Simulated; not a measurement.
# AuNi2Se4, a composed functional: a self-consistent calculation at fixed positions

Program: an electronic-structure code (development build), plane waves with its own PAW datasets. The cell is a known structure type with other elements put in, at an estimated volume. It was generated, and needn't be a real material.

## Input

Lengths are in Å, energies in eV and positions fractional. Keys for the starting density, mixing and convergence are left out.

```yaml
crystal:
  lattice:
    - [0.0, 3.625935, 0.0]
    - [6.24222, 0.0, 0.0]
    - [-2.910535, 1.812967, -5.383466]
  atoms:
    - { symbol: Au, position: [0.0, 0.0, 0.0] }
    - { symbol: Ni, position: [0.266, 0.712, 0.468] }
    - { symbol: Ni, position: [0.734, 0.288, 0.532] }
    - { symbol: Se, position: [0.366, 0.981, 0.268] }
    - { symbol: Se, position: [0.634, 0.019, 0.732] }
    - { symbol: Se, position: [0.882, 0.455, 0.236] }
    - { symbol: Se, position: [0.118, 0.545, 0.764] }
kpoints:
  mp_grid: { grid: [5, 4, 4], shift: [0.5, 0.5, 0.5] }
magnetization:
  spin_polarized: false
scf:
  occupations: { method: gaussian, width: 0.1993 }
  lower_state_search: "off"
hamiltonian:
  pseudopotentials: { kind: paw }
  xc: { exchange: b88, correlation: lyp }
basis:
  ecutwfc: 420
```

## Result

- Free energy: -46792.1462 eV per cell, -6684.5923 eV per atom (its zero depends on the PAW datasets)
- Energy extrapolated to zero smearing: -46792.1011 eV per cell
- Valence electrons: 119
- k-points at the start of the run: 40
- Spin: not polarised

Electrons near each atom are the smooth valence density's integral over a sphere (radii in Å: Au 1.40, Ni 1.38, Se 1.40). The spheres may overlap, only waves up to 11 Å⁻¹ are summed, and the values aren't ionic charges.

| Atom | Electrons |
|---|---|
| Au 1 | 18.25 |
| Ni 2 | 17.76 |
| Ni 3 | 17.76 |
| Se 4 | 15.24 |
| Se 5 | 15.24 |
| Se 6 | 15.16 |
| Se 7 | 15.16 |

Long-wave Fourier components of the smooth valence density, as its integral over the cell times exp(-iG·r), in electrons:

| h k l | d, Å | Re | Im |
|---|---|---|---|
| 0 1 0 | 5.491 | 9.25 | 0.00 |
| 0 0 1 | 5.383 | -16.6 | 0.00 |
| 0 1 -1 | 5.308 | 16.2 | 0.00 |
| 1 0 0 | 3.436 | 11.7 | 0.00 |
| 1 0 1 | 3.436 | 11.7 | 0.00 |
| 0 1 1 | 3.165 | 16.1 | 0.00 |
| 1 1 0 | 3.135 | 15.2 | 0.00 |
| 1 -1 1 | 3.135 | 15.2 | 0.00 |
| 0 2 -1 | 3.119 | 20.8 | 0.00 |
| 0 1 -2 | 3.059 | 17.4 | 0.00 |
| 0 2 0 | 2.745 | 24.9 | 0.00 |
| 1 1 1 | 2.732 | -47.4 | 0.00 |
| 1 -1 0 | 2.732 | -47.4 | 0.00 |
| 0 0 2 | 2.692 | -5.31 | 0.00 |

This state isn't known to be the ground state.
